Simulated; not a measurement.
# Nb4O5FK, r2SCAN: a self-consistent calculation at fixed positions

Program: an electronic-structure code (development build), plane waves with its own PAW datasets. The cell is a slab in vacuum. It was generated, and needn't be a real material.

## Input

Lengths are in Å, energies in eV and positions fractional. Keys for the starting density, mixing and convergence are left out.

```yaml
crystal:
  lattice:
    - [8.339284, 0.0, 0.0]
    - [0.125501, 5.991122, 0.0]
    - [0.0, 0.0, 18.75508981]
  atoms:
    - { symbol: Nb, position: [0.005934, 0.853478, 0.54338407] }
    - { symbol: Nb, position: [0.979469, 0.375029, 0.54678969] }
    - { symbol: O, position: [0.012494, 0.145463, 0.4664617] }
    - { symbol: Nb, position: [0.258168, 0.659956, 0.45674586] }
    - { symbol: Nb, position: [0.768237, 0.660671, 0.45321031] }
    - { symbol: F, position: [0.481438, 0.591223, 0.46271319] }
    - { symbol: O, position: [0.235448, 0.377961, 0.53783926] }
    - { symbol: O, position: [0.247911, 0.876013, 0.53178719] }
    - { symbol: O, position: [0.743399, 0.319583, 0.53839622] }
    - { symbol: O, position: [0.757745, 0.850664, 0.5395576] }
    - { symbol: K, position: [0.508464, 0.111094, 0.46155463] }
kpoints:
  mp_grid: { grid: [2, 3, 1], shift: [0.0, 0.0, 0.0] }
magnetization:
  spin_polarized: false
scf:
  occupations: { method: fermi_dirac, width: 0.0557 }
  lower_state_search: "off"
hamiltonian:
  pseudopotentials: { kind: paw }
  xc: r2scan
efield:
  axis: 3
  dipole_correction: true
basis:
  ecutwfc: 500
```

## Result

- Free energy: -23442.2928 eV per cell, -2131.1175 eV per atom (its zero depends on the PAW datasets)
- Energy extrapolated to zero smearing: -23442.2344 eV per cell
- Valence electrons: 98
- k-points at the start of the run: 4
- Spin: not polarised

Electrons near each atom are the smooth valence density's integral over a sphere (radii in Å: Nb 1.40, O 0.95, F 0.96, K 1.40). The spheres may overlap, only waves up to 11 Å⁻¹ are summed, and the values aren't ionic charges.

| Atom | Electrons |
|---|---|
| Nb 1 | 11.39 |
| Nb 2 | 11.36 |
| O 3 | 5.54 |
| Nb 4 | 11.47 |
| Nb 5 | 11.16 |
| F 6 | 6.78 |
| O 7 | 5.53 |
| O 8 | 5.70 |
| O 9 | 5.55 |
| O 10 | 5.64 |
| K 11 | 7.82 |

Long-wave Fourier components of the smooth valence density, as the integral over the cell of the density times exp(-iG·r), in electrons:

| h k l | d, Å | Re | Im |
|---|---|---|---|
| 0 0 1 | 18.755 | -93.3 | 0.62 |
| 0 0 2 | 9.377 | 80.2 | -1.41 |
| 1 0 0 | 8.338 | 15.7 | 0.18 |
| 1 0 1 | 7.619 | -15.4 | 8.01 |
| 1 0 -1 | 7.619 | -14.1 | -8.11 |
| 0 0 3 | 6.252 | -61.7 | 2.24 |
| 1 0 2 | 6.231 | 13.3 | -15.2 |
| 1 0 -2 | 6.231 | 11.0 | 14.5 |
| 0 1 0 | 5.991 | -7.89 | 12.7 |
| 0 1 1 | 5.707 | 11.3 | -10.0 |
| 0 1 -1 | 5.707 | 3.46 | -13.7 |
| 0 1 2 | 5.049 | -12.8 | 6.34 |
| 0 1 -2 | 5.049 | 1.08 | 13.2 |
| 1 0 3 | 5.002 | -9.93 | 20.5 |

This state isn't known to be the ground state.
